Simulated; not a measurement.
# ISe, PBE: a self-consistent calculation at fixed positions

Program: an electronic-structure code (development build), plane waves with its own PAW datasets. The system is an isolated atom, molecule or cluster in a periodic box.

## Input

Lengths are in Å, energies in eV and positions fractional. Keys for the starting density, mixing and convergence are left out.

```yaml
crystal:
  lattice:
    - [11.313535, 0.0, 0.0]
    - [0.0, 6.077635, 0.0]
    - [0.0, 0.0, 7.305181]
  atoms:
    - { symbol: I, position: [0.336794, 0.716039, 0.888742] }
    - { symbol: Se, position: [0.149269, 0.619513, 0.113701] }
kpoints:
  mp_grid: { grid: [1, 1, 1], shift: [0.0, 0.0, 0.0] }
magnetization:
  spin_polarized: false
scf:
  occupations: { method: fermi_dirac }
  lower_state_search: "off"
hamiltonian:
  pseudopotentials: { kind: paw }
  xc: pbe
basis:
  ecutwfc: 420
```

## Result

- Free energy: -12980.2107 eV per cell, -6490.1054 eV per atom (its zero depends on the PAW datasets)
- Energy extrapolated to zero smearing: -12980.0986 eV per cell
- Valence electrons: 33
- k-points at the start of the run: 1
- Spin: not polarised

Electrons near each atom are the smooth valence density's integral over a sphere (radii in Å: I 1.40, Se 1.40). The spheres may overlap, only waves up to 11 Å⁻¹ are summed, and the values aren't ionic charges.

| Atom | Electrons |
|---|---|
| I 1 | 14.93 |
| Se 2 | 14.58 |

Long-wave Fourier components of the smooth valence density, as its integral over the cell times exp(-iG·r), in electrons:

| h k l | d, Å | Re | Im |
|---|---|---|---|
| 1 0 0 | 11.313 | 0.75 | -26.4 |
| 0 0 1 | 7.305 | 22.9 | 0.14 |
| 1 0 1 | 6.137 | 1.07 | -28.7 |
| 1 0 -1 | 6.137 | 0.10 | -8.02 |
| 0 1 0 | 6.078 | -13.5 | 24.0 |
| 2 0 0 | 5.657 | -11.0 | -0.73 |
| 1 1 0 | 5.354 | 15.0 | 9.24 |
| 1 -1 0 | 5.354 | -23.8 | 12.2 |
| 0 1 1 | 4.672 | -11.9 | 21.3 |
| 0 1 -1 | 4.672 | -7.13 | 12.3 |
| 2 0 1 | 4.473 | -23.1 | -1.87 |
| 2 0 -1 | 4.473 | 8.08 | 0.69 |
| 1 1 1 | 4.318 | 21.4 | 13.3 |
| 1 1 -1 | 4.318 | -0.61 | -0.25 |

This state isn't known to be the ground state.
